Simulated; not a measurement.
# O8Mo2Cu2, r2SCAN: a self-consistent calculation at fixed positions

Program: an electronic-structure code (development build), plane waves with its own PAW datasets. The cell is disordered. It was generated, and needn't be a real material.

## Input

Lengths are in Å, energies in eV and positions fractional. Keys for the starting density, mixing and convergence are left out.

```yaml
crystal:
  lattice:
    - [5.669507, 0.54819, -0.259636]
    - [0.346014, 5.04712, -0.050022]
    - [0.445445, -0.15957, 4.815251]
  atoms:
    - { symbol: O, position: [0.481005, 0.112455, 0.437465] }
    - { symbol: O, position: [0.791019, 0.477806, 0.850639] }
    - { symbol: Mo, position: [0.597368, 0.093313, 0.914276] }
    - { symbol: Mo, position: [0.965039, 0.719644, 0.20343] }
    - { symbol: O, position: [0.990283, 0.903439, 0.689323] }
    - { symbol: O, position: [0.214393, 0.30155, 0.302901] }
    - { symbol: Cu, position: [0.837359, 0.252738, 0.433664] }
    - { symbol: Cu, position: [0.261079, 0.51863, 0.711313] }
    - { symbol: O, position: [0.2575, 0.897854, 0.468366] }
    - { symbol: O, position: [0.621563, 0.655551, 0.584802] }
    - { symbol: O, position: [0.364964, 0.76878, 0.07123] }
    - { symbol: O, position: [0.047815, 0.208807, 0.885935] }
kpoints:
  mp_grid: { grid: [3, 4, 4], shift: [0.0, 0.0, 0.0] }
magnetization:
  spin_polarized: false
scf:
  occupations: { method: fermi_dirac }
  lower_state_search: "off"
hamiltonian:
  pseudopotentials: { kind: paw }
  xc: r2scan
basis:
  ecutwfc: 500
```

## Result

- Free energy: -27715.5710 eV per cell, -2309.6309 eV per atom (its zero depends on the PAW datasets)
- Energy extrapolated to zero smearing: -27715.3961 eV per cell
- Valence electrons: 114
- k-points at the start of the run: 26
- Spin: not polarised

Electrons near each atom are the smooth valence density's integral over a sphere (radii in Å: O 0.95, Mo 1.40, Cu 1.40). The spheres may overlap, only waves up to 11 Å⁻¹ are summed, and the values aren't ionic charges.

| Atom | Electrons |
|---|---|
| O 1 | 5.40 |
| O 2 | 5.42 |
| Mo 3 | 11.93 |
| Mo 4 | 11.98 |
| O 5 | 5.43 |
| O 6 | 5.40 |
| Cu 7 | 18.32 |
| Cu 8 | 18.21 |
| O 9 | 5.35 |
| O 10 | 5.38 |
| O 11 | 5.41 |
| O 12 | 5.36 |

Long-wave Fourier components of the smooth valence density, as the integral over the cell of the density times exp(-iG·r), in electrons:

| h k l | d, Å | Re | Im |
|---|---|---|---|
| 1 0 0 | 5.617 | 9.60 | -1.33 |
| 0 1 0 | 4.986 | -5.47 | -8.72 |
| 0 0 1 | 4.829 | -13.6 | 9.65 |
| 1 1 0 | 4.081 | 8.60 | 8.50 |
| 1 0 1 | 3.756 | 3.66 | -9.07 |
| 1 0 -1 | 3.575 | -11.9 | 6.03 |
| 0 1 -1 | 3.548 | 3.90 | 20.8 |
| 1 -1 0 | 3.455 | -18.8 | 11.4 |
| 0 1 1 | 3.395 | 1.31 | -1.51 |
| 1 1 -1 | 3.117 | -2.52 | 1.87 |
| 1 1 1 | 3.117 | -20.2 | 12.2 |
| 1 -1 1 | 2.895 | -12.1 | 1.68 |
| 2 0 0 | 2.809 | -12.0 | 10.6 |
| 1 -1 -1 | 2.732 | 15.7 | -9.52 |

This state isn't known to be the ground state.
